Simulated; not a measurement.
# Bi3Ba, a composed functional: a self-consistent calculation at fixed positions

Program: an electronic-structure code (development build), plane waves with its own PAW datasets. The cell is a crystal's, with a point defect. It was generated, and needn't be a real material.

## Input

Lengths are in Å, energies in eV and positions fractional. Keys for the starting density, mixing and convergence are left out.

```yaml
crystal:
  lattice:
    - [-2.500098, 4.062391, 5.147407]
    - [4.868942, -0.014559, -0.051708]
    - [2.47596, 4.086381, -5.17826]
  atoms:
    - { symbol: Bi, position: [0.993941, 0.972052, 0.999348] }
    - { symbol: Bi, position: [0.711785, 0.503425, 0.706084] }
    - { symbol: Bi, position: [0.316881, 0.507341, 0.308799] }
    - { symbol: Ba, position: [0.294822, 0.795353, 0.735688] }
kpoints:
  mp_grid: { grid: [3, 4, 3], shift: [0.0, 0.5, 0.5] }
magnetization:
  spin_polarized: false
scf:
  occupations: { method: fermi_dirac }
  lower_state_search: "off"
hamiltonian:
  pseudopotentials: { kind: paw }
  xc: { exchange: rpbe, correlation: none }
basis:
  ecutwfc: 420
```

## Result

- Free energy: -42696.3637 eV per cell, -10674.0909 eV per atom (its zero depends on the PAW datasets)
- Energy extrapolated to zero smearing: -42696.3038 eV per cell
- Valence electrons: 55
- k-points at the start of the run: 18
- Spin: not polarised

Electrons near each atom are the smooth valence density's integral over a sphere (radii in Å: Bi 1.40, Ba 1.40). The spheres may overlap, only waves up to 11 Å⁻¹ are summed, and the values aren't ionic charges.

| Atom | Electrons |
|---|---|
| Bi 1 | 12.72 |
| Bi 2 | 12.79 |
| Bi 3 | 12.77 |
| Ba 4 | 7.33 |

Long-wave Fourier components of the smooth valence density, as its integral over the cell times exp(-iG·r), in electrons:

| h k l | d, Å | Re | Im |
|---|---|---|---|
| 0 0 1 | 6.408 | 3.98 | 7.79 |
| 1 0 0 | 6.360 | 2.41 | -5.87 |
| 1 0 -1 | 5.136 | 29.0 | 1.70 |
| 1 -1 -1 | 4.435 | -10.5 | 4.28 |
| 0 1 0 | 4.364 | -9.35 | 7.93 |
| 1 -1 0 | 4.190 | 11.6 | -1.84 |
| 0 1 1 | 4.168 | 11.9 | 2.36 |
| 1 0 1 | 4.074 | -0.86 | 1.69 |
| 1 -1 -2 | 3.272 | 17.9 | -1.66 |
| 2 -1 -1 | 3.270 | 17.7 | -2.81 |
| 0 1 -1 | 3.224 | 17.1 | 0.18 |
| 0 0 2 | 3.204 | -8.84 | 0.64 |
| 1 1 0 | 3.202 | 17.0 | -0.92 |
| 2 0 0 | 3.180 | -7.97 | 5.05 |

This state isn't known to be the ground state.
